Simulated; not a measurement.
# N2CTb2Sr2, a composed functional: a self-consistent calculation at fixed positions

Program: an electronic-structure code (development build), plane waves with its own PAW datasets. The cell is a known structure type with other elements put in, then strained and with its atoms displaced. It was generated, and needn't be a real material.

## Input

Lengths are in Å, energies in eV and positions fractional. Keys for the starting density, mixing and convergence are left out.

```yaml
crystal:
  lattice:
    - [-0.049241, 4.176673, 0.050713]
    - [4.924744, -2.14407, -0.045568]
    - [1.037236, -0.097138, -7.248611]
  atoms:
    - { symbol: "N", position: [0.114903, 0.225574, 0.557094] }
    - { symbol: "N", position: [0.883826, 0.771667, 0.443619] }
    - { symbol: C, position: [0.00164, 0.996203, 0.497885] }
    - { symbol: Tb, position: [0.366689, 0.739631, 0.855166] }
    - { symbol: Tb, position: [0.629855, 0.261028, 0.147935] }
    - { symbol: Sr, position: [0.316305, 0.63624, 0.273155] }
    - { symbol: Sr, position: [0.68517, 0.362492, 0.73217] }
kpoints:
  mp_grid: { grid: [5, 4, 3], shift: [0.5, 0.0, 0.5] }
magnetization:
  spin_polarized: false
scf:
  occupations: { method: gaussian, width: 0.0522 }
  lower_state_search: "off"
hamiltonian:
  pseudopotentials: { kind: paw }
  xc:
    exchange: { pbe: { weight: 1.0, kappa: 1.222, mu: 0.2222 } }
    correlation: pbe
basis:
  ecutwfc: 420
```

## Result

- Free energy: -28019.1238 eV per cell, -4002.7320 eV per atom (its zero depends on the PAW datasets)
- Energy extrapolated to zero smearing: -28019.0932 eV per cell
- Valence electrons: 72
- k-points at the start of the run: 31
- Spin: not polarised

Electrons near each atom are the smooth valence density's integral over a sphere (radii in Å: N 1.02, C 1.06, Tb 1.40, Sr 1.40). The spheres may overlap, only waves up to 11 Å⁻¹ are summed, and the values aren't ionic charges.

| Atom | Electrons |
|---|---|
| N 1 | 5.25 |
| N 2 | 5.33 |
| C 3 | 5.18 |
| Tb 4 | 17.05 |
| Tb 5 | 17.05 |
| Sr 6 | 8.30 |
| Sr 7 | 8.29 |

Long-wave Fourier components of the smooth valence density, as its integral over the cell times exp(-iG·r), in electrons:

| h k l | d, Å | Re | Im |
|---|---|---|---|
| 0 0 1 | 7.243 | 6.44 | -0.19 |
| 0 1 0 | 4.847 | -7.01 | 0.04 |
| 0 1 1 | 4.330 | -14.3 | 0.06 |
| 1 -1 0 | 3.862 | -15.1 | -0.32 |
| 1 0 0 | 3.808 | -14.4 | -0.19 |
| 0 1 -1 | 3.782 | 5.99 | -0.07 |
| 0 0 2 | 3.621 | -9.09 | 0.54 |
| 1 -1 -1 | 3.527 | -11.4 | 0.15 |
| 1 0 1 | 3.420 | -10.7 | 0.19 |
| 1 0 -1 | 3.322 | -24.2 | -0.38 |
| 1 -1 1 | 3.300 | -24.3 | -0.24 |
| 0 1 2 | 3.127 | -20.3 | 0.46 |
| 1 -1 -2 | 2.754 | 27.7 | 0.63 |
| 0 1 -2 | 2.718 | 34.7 | 0.69 |

This state isn't known to be the ground state.
